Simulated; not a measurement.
# Rb4Ga4H8, r2SCAN: a self-consistent calculation at fixed positions

Program: an electronic-structure code (development build), plane waves with its own PAW datasets. The cell is strained, with displaced atoms. It was generated, and needn't be a real material.

## Input

Lengths are in Å, energies in eV and positions fractional. Keys for the starting density, mixing and convergence are left out.

```yaml
crystal:
  lattice:
    - [7.165876, 0.044946, -0.068097]
    - [0.027038, 4.412036, 0.004158]
    - [-0.087219, 0.008854, 9.318929]
  atoms:
    - { symbol: Rb, position: [0.376536, 0.250351, 0.17915] }
    - { symbol: Rb, position: [0.113726, 0.745185, 0.673438] }
    - { symbol: Rb, position: [0.891561, 0.247276, 0.32554] }
    - { symbol: Rb, position: [0.618015, 0.742373, 0.828763] }
    - { symbol: Ga, position: [0.438479, 0.283713, 0.527853] }
    - { symbol: Ga, position: [0.059122, 0.759467, 0.035931] }
    - { symbol: Ga, position: [0.946946, 0.252064, 0.969686] }
    - { symbol: Ga, position: [0.563344, 0.74866, 0.468041] }
    - { symbol: H, position: [0.225843, 0.233036, 0.491804] }
    - { symbol: H, position: [0.286651, 0.728227, 0.978079] }
    - { symbol: H, position: [0.725393, 0.258288, 0.012212] }
    - { symbol: H, position: [0.770282, 0.731502, 0.5179] }
    - { symbol: H, position: [0.116473, 0.749101, 0.224897] }
    - { symbol: H, position: [0.392146, 0.262508, 0.701696] }
    - { symbol: H, position: [0.615293, 0.744032, 0.286255] }
    - { symbol: H, position: [0.883132, 0.268651, 0.792822] }
kpoints:
  mp_grid: { grid: [3, 4, 2], shift: [0.5, 0.5, 0.5] }
magnetization:
  spin_polarized: false
scf:
  occupations: { method: fermi_dirac, width: 0.0142 }
  lower_state_search: "off"
hamiltonian:
  pseudopotentials: { kind: paw }
  xc: r2scan
basis:
  ecutwfc: 500
```

## Result

- Free energy: -28404.9498 eV per cell, -1775.3094 eV per atom (its zero depends on the PAW datasets)
- Energy extrapolated to zero smearing: -28404.9498 eV per cell
- Valence electrons: 96
- k-points at the start of the run: 12
- Spin: not polarised

Electrons near each atom are the smooth valence density's integral over a sphere (radii in Å: Rb 1.40, Ga 1.40, H 0.66). The spheres may overlap, only waves up to 11 Å⁻¹ are summed, and the values aren't ionic charges.

| Atom | Electrons |
|---|---|
| Rb 1 | 7.48 |
| Rb 2 | 7.48 |
| Rb 3 | 7.48 |
| Rb 4 | 7.47 |
| Ga 5 | 12.47 |
| Ga 6 | 12.26 |
| Ga 7 | 12.39 |
| Ga 8 | 12.43 |
| H 9 | 0.70 |
| H 10 | 0.66 |
| H 11 | 0.68 |
| H 12 | 0.72 |
| H 13 | 0.64 |
| H 14 | 0.67 |
| H 15 | 0.65 |
| H 16 | 0.66 |

Long-wave Fourier components of the smooth valence density, as its integral over the cell times exp(-iG·r), in electrons:

| h k l | d, Å | Re | Im |
|---|---|---|---|
| 0 0 1 | 9.318 | -0.33 | -0.89 |
| 1 0 0 | 7.165 | 0.75 | -0.64 |
| 1 0 -1 | 5.732 | 33.7 | 0.20 |
| 1 0 1 | 5.628 | 32.4 | -0.40 |
| 0 0 2 | 4.659 | 26.5 | 0.21 |
| 0 1 0 | 4.412 | -2.64 | 0.20 |
| 0 1 1 | 3.991 | -6.17 | -1.23 |
| 0 1 -1 | 3.984 | 11.0 | 1.04 |
| 1 0 -2 | 3.940 | 17.8 | 1.32 |
| 1 0 2 | 3.872 | -18.2 | -0.89 |
| 1 1 0 | 3.778 | 1.52 | -0.26 |
| 1 -1 0 | 3.736 | 3.76 | 0.96 |
| 2 0 0 | 3.582 | 28.8 | -0.71 |
| 1 1 -1 | 3.511 | 10.2 | -1.74 |

This state isn't known to be the ground state.
